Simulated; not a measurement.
# Si2Mo6, a composed functional: a self-consistent calculation at fixed positions

Program: an electronic-structure code (development build), plane waves with its own PAW datasets. The cell is a known structure type with other elements put in, at an estimated volume. It was generated, and needn't be a real material.

## Input

Lengths are in Å, energies in eV and positions fractional. Keys for the starting density, mixing and convergence are left out.

```yaml
crystal:
  lattice:
    - [4.94672723, 0.0, 0.0]
    - [0.0, 4.94672723, 0.0]
    - [0.0, 0.0, 4.94672723]
  atoms:
    - { symbol: Si, position: [0.0, 0.0, 0.0] }
    - { symbol: Si, position: [0.5, 0.5, 0.5] }
    - { symbol: Mo, position: [0.25, 0.0, 0.5] }
    - { symbol: Mo, position: [0.5, 0.75, 0.0] }
    - { symbol: Mo, position: [0.75, 0.0, 0.5] }
    - { symbol: Mo, position: [0.5, 0.25, 0.0] }
    - { symbol: Mo, position: [0.0, 0.5, 0.75] }
    - { symbol: Mo, position: [0.0, 0.5, 0.25] }
kpoints:
  mp_grid: { grid: [4, 4, 4], shift: [0.0, 0.0, 0.0] }
magnetization:
  spin_polarized: false
scf:
  occupations: { method: fermi_dirac, width: 0.04 }
  lower_state_search: "off"
hamiltonian:
  pseudopotentials: { kind: paw }
  xc:
    exchange: { pbe: { weight: 1.0, kappa: 0.599, mu: 0.1279 } }
    correlation: lda
basis:
  ecutwfc: 420
```

## Result

- Free energy: -30894.4760 eV per cell, -3861.8095 eV per atom (its zero depends on the PAW datasets)
- Energy extrapolated to zero smearing: -30894.4620 eV per cell
- Valence electrons: 92
- k-points at the start of the run: 10
- Spin: not polarised

Electrons near each atom are the smooth valence density's integral over a sphere (radii in Å: Si 1.40, Mo 1.40). The spheres may overlap, only waves up to 11 Å⁻¹ are summed, and the values aren't ionic charges.

| Atom | Electrons |
|---|---|
| Si 1 | 3.68 |
| Si 2 | 3.68 |
| Mo 3 | 12.93 |
| Mo 4 | 12.93 |
| Mo 5 | 12.93 |
| Mo 6 | 12.93 |
| Mo 7 | 12.93 |
| Mo 8 | 12.93 |

Long-wave Fourier components of the smooth valence density, as its integral over the cell times exp(-iG·r), in electrons:

| h k l | d, Å | Re | Im |
|---|---|---|---|
| 0 1 1 | 3.498 | -14.8 | 0.00 |
| 0 1 -1 | 3.498 | -14.8 | 0.00 |
| 1 0 1 | 3.498 | -14.8 | 0.00 |
| 1 0 -1 | 3.498 | -14.8 | 0.00 |
| 1 1 0 | 3.498 | -14.8 | 0.00 |
| 1 -1 0 | 3.498 | -14.8 | 0.00 |
| 0 0 2 | 2.473 | 13.4 | 0.00 |
| 0 2 0 | 2.473 | 13.4 | 0.00 |
| 2 0 0 | 2.473 | 13.4 | 0.00 |
| 0 1 2 | 2.212 | 20.6 | 0.00 |
| 0 1 -2 | 2.212 | 20.6 | 0.00 |
| 0 2 1 | 2.212 | -20.6 | 0.00 |
| 0 2 -1 | 2.212 | -20.6 | 0.00 |
| 1 0 2 | 2.212 | -20.6 | 0.00 |

This state isn't known to be the ground state.
